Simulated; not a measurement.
# Ni2AlO3, PBE +U: a self-consistent calculation at fixed positions

Program: an electronic-structure code (development build), plane waves with its own PAW datasets. The cell is a known structure type with other elements put in, at an estimated volume. It was generated, and needn't be a real material.

## Input

Lengths are in Å, energies in eV and positions fractional. Keys for the starting density, mixing and convergence are left out.

```yaml
crystal:
  lattice:
    - [2.586333, 4.479659, 0.0]
    - [-2.586333, 4.479659, 0.0]
    - [0.0, 0.0, 3.478256]
  atoms:
    - { symbol: Ni, position: [0.3333, 0.3334, 0.5], spin: 2.0 }
    - { symbol: Ni, position: [0.6666, 0.6667, 0.5], spin: -2.0 }
    - { symbol: Al, position: [0.0, 0.0, 0.0] }
    - { symbol: O, position: [0.5, 0.5, 0.0] }
    - { symbol: O, position: [0.5, 0.0, 0.0] }
    - { symbol: O, position: [0.0, 0.5, 0.0] }
kpoints:
  mp_grid: { grid: [4, 4, 5], shift: [0.0, 0.0, 0.0] }
magnetization:
  spin_polarized: true
scf:
  occupations: { method: fermi_dirac, width: 0.0109 }
hamiltonian:
  pseudopotentials: { kind: paw }
  xc: pbe
  hubbard:
    projectors: all-electron-ortho-atomic
    sites:
      - { species: Ni, l: d, u_eff: 3.93 }
      - { species: O, l: p, u_eff: 0.0 }
    v: [{ species: [Ni, O], l: [d, p], v: 1.42, r_cut: 2.751 }]
basis:
  ecutwfc: 420
```

## Result

- Free energy: -13910.4096 eV per cell, -2318.4016 eV per atom (its zero depends on the PAW datasets)
- Energy extrapolated to zero smearing: -13910.4089 eV per cell
- Valence electrons: 57
- k-points at the start of the run: 30
- Spin: collinear
- Total spin moment of the cell: about -0.5 μB

Electrons near each atom are the smooth valence density's integral over a sphere (radii in Å: Ni 1.38, Al 1.40, O 0.95). The spheres may overlap, only waves up to 11 Å⁻¹ are summed, and the values aren't ionic charges. The spin moments are the program's own, from other spheres that don't overlap.

| Atom | Electrons | Spin moment, μB |
|---|---|---|
| Ni 1 | 16.91 | 1.48 |
| Ni 2 | 16.92 | -1.47 |
| Al 3 | 1.37 | -0.09 |
| O 4 | 5.46 | -0.11 |
| O 5 | 5.46 | -0.11 |
| O 6 | 5.46 | -0.11 |

Long-wave Fourier components of the smooth valence density, as its integral over the cell times exp(-iG·r), in electrons:

| h k l | d, Å | Re | Im |
|---|---|---|---|
| 0 1 0 | 4.480 | -19.6 | 0.01 |
| 1 0 0 | 4.480 | -19.6 | 0.00 |
| 1 1 0 | 4.480 | -19.6 | 0.00 |
| 0 0 1 | 3.478 | -13.4 | 0.00 |
| 0 1 1 | 2.747 | 8.98 | -0.01 |
| 0 1 -1 | 2.747 | 8.98 | -0.01 |
| 1 0 1 | 2.747 | 8.98 | 0.00 |
| 1 0 -1 | 2.747 | 8.98 | 0.00 |
| 1 1 1 | 2.747 | 8.97 | 0.00 |
| 1 1 -1 | 2.747 | 8.97 | 0.00 |
| 1 -1 0 | 2.586 | 21.0 | 0.02 |
| 1 2 0 | 2.586 | 21.0 | -0.01 |
| 2 1 0 | 2.586 | 21.0 | 0.01 |
| 0 2 0 | 2.240 | -1.21 | 0.01 |

This state isn't known to be the ground state.
